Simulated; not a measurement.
# Sc2Ge2Au2, r2SCAN: a self-consistent calculation at fixed positions

Program: an electronic-structure code (development build), plane waves with its own PAW datasets. The cell is strained, with displaced atoms. It was generated, and needn't be a real material.

## Input

Lengths are in Å, energies in eV and positions fractional. Keys for the starting density, mixing and convergence are left out.

```yaml
crystal:
  lattice:
    - [2.161812, 3.536978, 0.139983]
    - [-2.175771, 3.545037, 0.07745]
    - [0.099366, 0.199478, 6.771418]
  atoms:
    - { symbol: Sc, position: [0.000884, 0.004122, 0.001683] }
    - { symbol: Sc, position: [0.010644, 0.990992, 0.503184] }
    - { symbol: Ge, position: [0.328762, 0.324281, 0.300571] }
    - { symbol: Ge, position: [0.663666, 0.657366, 0.804163] }
    - { symbol: Au, position: [0.333175, 0.333548, 0.699179] }
    - { symbol: Au, position: [0.659822, 0.681088, 0.197017] }
kpoints:
  mp_grid: { grid: [5, 5, 3], shift: [0.5, 0.0, 0.0] }
magnetization:
  spin_polarized: false
scf:
  occupations: { method: methfessel_paxton, width: 0.0207 }
  lower_state_search: "off"
hamiltonian:
  pseudopotentials: { kind: paw }
  xc: r2scan
basis:
  ecutwfc: 500
```

## Result

- Free energy: -39218.2410 eV per cell, -6536.3735 eV per atom (its zero depends on the PAW datasets)
- Energy extrapolated to zero smearing: -39218.2410 eV per cell
- Valence electrons: 88
- k-points at the start of the run: 38
- Spin: not polarised

Electrons near each atom are the smooth valence density's integral over a sphere (radii in Å: Sc 1.40, Ge 1.40, Au 1.40). The spheres may overlap, only waves up to 11 Å⁻¹ are summed, and the values aren't ionic charges.

| Atom | Electrons |
|---|---|
| Sc 1 | 9.64 |
| Sc 2 | 9.64 |
| Ge 3 | 13.35 |
| Ge 4 | 13.36 |
| Au 5 | 18.23 |
| Au 6 | 18.25 |

Long-wave Fourier components of the smooth valence density, as the integral over the cell of the density times exp(-iG·r), in electrons:

| h k l | d, Å | Re | Im |
|---|---|---|---|
| 0 0 1 | 6.760 | 0.49 | 0.07 |
| 0 1 0 | 3.705 | -8.68 | 0.18 |
| 1 0 0 | 3.688 | -10.1 | -1.12 |
| 1 1 0 | 3.536 | -10.2 | -0.85 |
| 0 0 2 | 3.380 | -23.0 | -3.41 |
| 1 0 1 | 3.317 | 3.31 | 13.3 |
| 0 1 1 | 3.258 | 4.30 | 10.4 |
| 0 1 -1 | 3.240 | -4.59 | 14.1 |
| 1 1 1 | 3.214 | -3.56 | -10.7 |
| 1 0 -1 | 3.164 | -3.91 | 12.7 |
| 1 1 -1 | 3.059 | 3.43 | -14.0 |
| 1 0 2 | 2.565 | 25.9 | 0.88 |
| 1 1 2 | 2.520 | 26.4 | 0.28 |
| 0 1 2 | 2.505 | 25.0 | 0.32 |

This state isn't known to be the ground state.
